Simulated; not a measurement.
# O4K4Ag4, r2SCAN: a self-consistent calculation at fixed positions

Program: an electronic-structure code (development build), plane waves with its own PAW datasets. The cell matches entry 1509421 of the Crystallography Open Database, at 1.010 times its volume per atom.

## Input

Lengths are in Å, energies in eV and positions fractional. Keys for the starting density, mixing and convergence are left out.

```yaml
crystal:
  lattice:
    - [-4.97953332, 4.97953332, 2.73836704]
    - [4.97953332, -4.97953332, 2.73836704]
    - [4.97953332, 4.97953332, -2.73836704]
  atoms:
    - { symbol: O, position: [0.0, 0.2944, 0.2944] }
    - { symbol: O, position: [0.2944, 0.0, 0.2944] }
    - { symbol: O, position: [0.0, 0.7056, 0.7056] }
    - { symbol: O, position: [0.7056, 0.0, 0.7056] }
    - { symbol: K, position: [0.5, 0.1772, 0.6772] }
    - { symbol: K, position: [0.1772, 0.5, 0.6772] }
    - { symbol: K, position: [0.5, 0.8228, 0.3228] }
    - { symbol: K, position: [0.8228, 0.5, 0.3228] }
    - { symbol: Ag, position: [0.1478, 0.1478, 0.2956] }
    - { symbol: Ag, position: [0.1478, 0.8522, 0.0] }
    - { symbol: Ag, position: [0.8522, 0.8522, 0.7044] }
    - { symbol: Ag, position: [0.8522, 0.1478, 0.0] }
kpoints:
  mp_grid: { grid: [4, 4, 3], shift: [0.0, 0.0, 0.5] }
magnetization:
  spin_polarized: false
scf:
  occupations: { method: methfessel_paxton, width: 0.0669 }
hamiltonian:
  pseudopotentials: { kind: paw }
  xc: r2scan
basis:
  ecutwfc: 500
```

## Result

- Free energy: -38860.2447 eV per cell, -3238.3537 eV per atom (its zero depends on the PAW datasets)
- Energy extrapolated to zero smearing: -38860.2447 eV per cell
- Valence electrons: 136
- k-points at the start of the run: 17
- Spin: not polarised

Electrons near each atom are the smooth valence density's integral over a sphere (radii in Å: O 0.95, K 1.40, Ag 1.40). The spheres may overlap, only waves up to 11 Å⁻¹ are summed, and the values aren't ionic charges.

| Atom | Electrons |
|---|---|
| O 1 | 5.61 |
| O 2 | 5.61 |
| O 3 | 5.61 |
| O 4 | 5.61 |
| K 5 | 7.87 |
| K 6 | 7.87 |
| K 7 | 7.87 |
| K 8 | 7.87 |
| Ag 9 | 18.17 |
| Ag 10 | 18.17 |
| Ag 11 | 18.17 |
| Ag 12 | 18.17 |

Long-wave Fourier components of the smooth valence density, as the integral over the cell of the density times exp(-iG·r), in electrons:

| h k l | d, Å | Re | Im |
|---|---|---|---|
| 0 0 1 | 7.042 | 4.70 | 0.00 |
| 1 -1 0 | 7.042 | 4.70 | 0.00 |
| 1 -1 1 | 4.979 | -11.2 | 0.00 |
| 1 -1 -1 | 4.979 | -11.2 | 0.00 |
| 0 1 0 | 4.799 | 38.7 | 0.00 |
| 0 1 -1 | 4.799 | 38.7 | 0.00 |
| 1 0 0 | 4.799 | 38.7 | 0.00 |
| 1 0 -1 | 4.799 | 38.7 | 0.00 |
| 0 0 2 | 3.521 | -26.4 | 0.00 |
| 2 -2 0 | 3.521 | -26.4 | 0.00 |
| 0 1 1 | 3.455 | -8.45 | 0.00 |
| 0 1 -2 | 3.455 | -8.45 | 0.00 |
| 1 0 1 | 3.455 | -8.45 | 0.00 |
| 1 0 -2 | 3.455 | -8.45 | 0.00 |

This state isn't known to be the ground state.
